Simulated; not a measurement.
# SrSnHGa, PBE: a self-consistent calculation at fixed positions

Program: an electronic-structure code (development build), plane waves with its own PAW datasets. The cell is strained, with displaced atoms. It was generated, and needn't be a real material.

## Input

Lengths are in Å, energies in eV and positions fractional. Keys for the starting density, mixing and convergence are left out.

```yaml
crystal:
  lattice:
    - [4.632903, -0.016915, -0.00168]
    - [-2.3311, 3.971416, -0.04351]
    - [-0.001946, -0.059303, 5.288879]
  atoms:
    - { symbol: Sr, position: [0.974168, 0.990611, 0.962745] }
    - { symbol: Sn, position: [0.33617, 0.700476, 0.480584] }
    - { symbol: H, position: [0.644071, 0.336334, 0.943033] }
    - { symbol: Ga, position: [0.68133, 0.302467, 0.624808] }
kpoints:
  mp_grid: { grid: [5, 5, 4], shift: [0.5, 0.5, 0.5] }
magnetization:
  spin_polarized: false
scf:
  occupations: { method: fermi_dirac }
  lower_state_search: "off"
hamiltonian:
  pseudopotentials: { kind: paw }
  xc: pbe
basis:
  ecutwfc: 420
```

## Result

- Free energy: -13368.5998 eV per cell, -3342.1500 eV per atom (its zero depends on the PAW datasets)
- Energy extrapolated to zero smearing: -13368.5947 eV per cell
- Valence electrons: 38
- k-points at the start of the run: 50
- Spin: not polarised

Electrons near each atom are the smooth valence density's integral over a sphere (radii in Å: Sr 1.40, Sn 1.40, H 0.66, Ga 1.40). The spheres may overlap, only waves up to 11 Å⁻¹ are summed, and the values aren't ionic charges.

| Atom | Electrons |
|---|---|
| Sr 1 | 8.00 |
| Sn 2 | 12.32 |
| H 3 | 0.66 |
| Ga 4 | 12.16 |

Long-wave Fourier components of the smooth valence density, as its integral over the cell times exp(-iG·r), in electrons:

| h k l | d, Å | Re | Im |
|---|---|---|---|
| 0 0 1 | 5.288 | -11.5 | 8.62 |
| 1 -1 0 | 4.012 | -8.43 | 0.30 |
| 1 0 0 | 3.987 | -4.12 | 2.41 |
| 0 1 0 | 3.962 | -0.91 | -0.55 |
| 1 -1 1 | 3.213 | 20.5 | -5.05 |
| 0 1 -1 | 3.205 | 1.75 | -1.38 |
| 1 0 -1 | 3.202 | 18.9 | 3.83 |
| 1 -1 -1 | 3.180 | 9.39 | 1.04 |
| 1 0 1 | 3.165 | 4.06 | 1.33 |
| 0 1 1 | 3.137 | 16.4 | -2.86 |
| 0 0 2 | 2.644 | 10.9 | -4.53 |
| 2 -1 0 | 2.316 | 16.9 | -0.76 |
| 1 -2 0 | 2.302 | 16.2 | -0.84 |
| 1 1 0 | 2.287 | 17.1 | 0.12 |

This state isn't known to be the ground state.
